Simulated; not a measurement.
# B, B3LYP5: a self-consistent calculation at fixed positions

Program: an electronic-structure code (development build), plane waves with its own PAW datasets. The system is an isolated atom, molecule or cluster in a periodic box.

## Input

Lengths are in Å, energies in eV and positions fractional. Keys for the starting density, mixing and convergence are left out.

```yaml
crystal:
  lattice:
    - [8.665402, 0.0, 0.0]
    - [0.0, 8.989147, 0.0]
    - [0.0, 0.0, 8.240488]
  atoms:
    - { symbol: B, position: [0.5, 0.5, 0.5], spin: 1.0 }
kpoints:
  mp_grid: { grid: [1, 1, 1], shift: [0, 0, 0] }
magnetization:
  spin_polarized: true
scf:
  occupations: { method: fermi_dirac }
hamiltonian:
  pseudopotentials: { kind: paw }
  xc: b3lyp5
basis:
  ecutwfc: 420
```

## Result

- Free energy: -150.6352 eV per cell, -150.6352 eV per atom (its zero depends on the PAW datasets)
- Energy extrapolated to zero smearing: -150.6352 eV per cell
- Valence electrons: 3
- k-points at the start of the run: 1
- Spin: collinear
- Total spin moment of the cell: about 1.0 μB

Electrons near each atom are the smooth valence density's integral over a sphere (radii in Å: B 1.15). The spheres may overlap, only waves up to 11 Å⁻¹ are summed, and the values aren't ionic charges. The spin moments are the program's own, from other spheres that don't overlap.

| Atom | Electrons | Spin moment, μB |
|---|---|---|
| B 1 | 1.89 | 1.00 |

Long-wave Fourier components of the smooth valence density, as its integral over the cell times exp(-iG·r), in electrons:

| h k l | d, Å | Re | Im |
|---|---|---|---|
| 0 1 0 | 8.989 | -2.63 | 0.00 |
| 1 0 0 | 8.665 | -2.64 | 0.00 |
| 0 0 1 | 8.241 | -2.67 | 0.00 |
| 1 1 0 | 6.239 | 2.45 | 0.00 |
| 1 -1 0 | 6.239 | 2.20 | 0.00 |
| 0 1 1 | 6.074 | 2.35 | 0.00 |
| 0 1 -1 | 6.074 | 2.35 | 0.00 |
| 1 0 1 | 5.971 | 2.36 | 0.00 |
| 1 0 -1 | 5.971 | 2.36 | 0.00 |
| 1 1 1 | 4.974 | -2.20 | 0.00 |
| 1 1 -1 | 4.974 | -2.20 | 0.00 |
| 1 -1 1 | 4.974 | -1.98 | 0.00 |
| 1 -1 -1 | 4.974 | -1.98 | 0.00 |
| 0 2 0 | 4.495 | 1.80 | 0.00 |

This state isn't known to be the ground state.
